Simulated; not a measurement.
# Zr2NiO4, r2SCAN: a self-consistent calculation at fixed positions

Program: an electronic-structure code (development build), plane waves with its own PAW datasets. The cell is a known structure type with other elements put in, at an estimated volume. It was generated, and needn't be a real material.

## Input

Lengths are in Å, energies in eV and positions fractional. Keys for the starting density, mixing and convergence are left out.

```yaml
crystal:
  lattice:
    - [0.0, 3.401599, 0.0]
    - [3.401599, 0.0, 0.0]
    - [1.700799, 1.700799, -5.602519]
  atoms:
    - { symbol: Zr, position: [0.1468, 0.1468, 0.7064] }
    - { symbol: Zr, position: [0.8532, 0.8532, 0.2936] }
    - { symbol: Ni, position: [0.5, 0.5, 0.0] }
    - { symbol: O, position: [0.5, 0.0, 0.0] }
    - { symbol: O, position: [0.0, 0.5, 0.0] }
    - { symbol: O, position: [0.3389, 0.3389, 0.3222] }
    - { symbol: O, position: [0.6611, 0.6611, 0.6778] }
kpoints:
  mp_grid: { grid: [6, 6, 3], shift: [0.0, 0.0, 0.0] }
magnetization:
  spin_polarized: false
scf:
  occupations: { method: tetrahedron }
  lower_state_search: "off"
hamiltonian:
  pseudopotentials: { kind: paw }
  xc: r2scan
basis:
  ecutwfc: 500
```

## Result

- Free energy: -16510.4710 eV per cell, -2358.6387 eV per atom (its zero depends on the PAW datasets)
- Valence electrons: 66
- k-points at the start of the run: 34
- Spin: not polarised

Electrons near each atom are the smooth valence density's integral over a sphere (radii in Å: Zr 1.40, Ni 1.38, O 0.95). The spheres may overlap, only waves up to 11 Å⁻¹ are summed, and the values aren't ionic charges.

| Atom | Electrons |
|---|---|
| Zr 1 | 10.10 |
| Zr 2 | 10.10 |
| Ni 3 | 21.57 |
| O 4 | 6.07 |
| O 5 | 6.07 |
| O 6 | 5.85 |
| O 7 | 5.85 |

Long-wave Fourier components of the smooth valence density, as its integral over the cell times exp(-iG·r), in electrons:

| h k l | d, Å | Re | Im |
|---|---|---|---|
| 0 0 1 | 5.603 | 17.5 | 0.00 |
| 0 1 0 | 3.255 | -11.3 | 0.00 |
| 0 1 1 | 3.255 | -11.3 | 0.00 |
| 1 0 0 | 3.255 | -11.3 | 0.00 |
| 1 0 1 | 3.255 | -11.3 | 0.00 |
| 0 0 2 | 2.801 | 7.23 | 0.00 |
| 0 1 2 | 2.515 | -13.3 | 0.00 |
| 0 1 -1 | 2.515 | -13.3 | 0.00 |
| 1 0 2 | 2.515 | -13.3 | 0.00 |
| 1 0 -1 | 2.515 | -13.3 | 0.00 |
| 1 1 1 | 2.405 | 20.7 | 0.00 |
| 1 -1 0 | 2.405 | 20.7 | 0.00 |
| 1 1 2 | 2.210 | -0.68 | 0.00 |
| 1 1 0 | 2.210 | -0.68 | 0.00 |

This state isn't known to be the ground state.
